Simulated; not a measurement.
# AuMnSn, LDA +U with spin-orbit coupling: a self-consistent calculation at fixed positions

Program: an electronic-structure code (development build), plane waves with its own PAW datasets. The cell is a known structure type with other elements put in, then strained and with its atoms displaced. It was generated, and needn't be a real material.

## Input

Lengths are in Å, energies in eV and positions fractional. Keys for the starting density, mixing and convergence are left out.

```yaml
crystal:
  lattice:
    - [0.01406, 3.110051, 3.099733]
    - [3.097191, 0.007257, 3.106536]
    - [3.0998, 3.119462, 0.004649]
  atoms:
    - { symbol: Au, position: [0.249967, 0.259991, 0.242331] }
    - { symbol: Mn, position: [0.488606, 0.508429, 0.503159], spin: 4.5, spin_axis: [0.70487, 0.70934, 0.00106] }
    - { symbol: Sn, position: [0.003877, 0.007677, 0.983593] }
kpoints:
  mp_grid: { grid: [5, 5, 5], shift: [0.5, 0.5, 0.0] }
magnetization:
  noncollinear: true
  spin_orbit: true
scf:
  occupations: { method: fermi_dirac }
hamiltonian:
  pseudopotentials: { kind: paw_fr }
  xc: lda
  hubbard:
    projectors: all-electron-ortho-atomic
    sites: [{ species: Mn, l: d, u_eff: 4.19 }]
basis:
  ecutwfc: 420
```

## Result

- Free energy: -22622.3558 eV per cell, -7540.7853 eV per atom (its zero depends on the PAW datasets)
- Energy extrapolated to zero smearing: -22622.3414 eV per cell
- Valence electrons: 48
- k-points at the start of the run: 125
- Spin: spinor wavefunctions
- Total spin moment of the cell: about (0.3, 0.5, 4.3) μB

Electrons near each atom are the smooth valence density's integral over a sphere (radii in Å: Au 1.40, Mn 1.40, Sn 1.40). The spheres may overlap, only waves up to 11 Å⁻¹ are summed, and the values aren't ionic charges. The spin moments are the program's own, under a smooth weight round each atom that overlaps its neighbours', so an atom can show some of a neighbour's spin and they needn't add up to the total.

| Atom | Electrons | Spin moment (x, y, z), μB |
|---|---|---|
| Au 1 | 18.19 | 0.00, 0.01, 0.04 |
| Mn 2 | 14.08 | 0.32, 0.47, 4.00 |
| Sn 3 | 12.47 | -0.01, -0.01, -0.06 |

Eigenvalues of the Hubbard occupation matrices (spin and orbital together):

- Mn 2 3d: 0.08 0.08 0.09 0.09 0.10 0.98 0.99 0.99 0.99 0.99

Long-wave Fourier components of the smooth valence density, as the integral over the cell of the density times exp(-iG·r), in electrons:

| h k l | d, Å | Re | Im |
|---|---|---|---|
| 1 1 1 | 3.591 | -1.78 | 13.7 |
| 0 0 1 | 3.584 | -1.37 | -12.2 |
| 0 1 0 | 3.580 | -2.81 | -13.2 |
| 1 0 0 | 3.569 | -1.95 | -14.4 |
| 1 0 1 | 3.111 | 6.85 | 0.62 |
| 1 1 0 | 3.101 | 6.86 | 0.34 |
| 0 1 1 | 3.091 | 6.82 | -0.13 |
| 1 1 2 | 2.199 | 22.1 | 0.88 |
| 0 1 -1 | 2.197 | 22.0 | -2.05 |
| 2 1 1 | 2.195 | 22.1 | 0.50 |
| 1 2 1 | 2.193 | 22.1 | -1.17 |
| 1 -1 0 | 2.187 | 22.0 | 1.66 |
| 1 0 -1 | 2.185 | 21.9 | -0.38 |
| 2 1 2 | 1.877 | -2.11 | -5.98 |

This state isn't known to be the ground state.
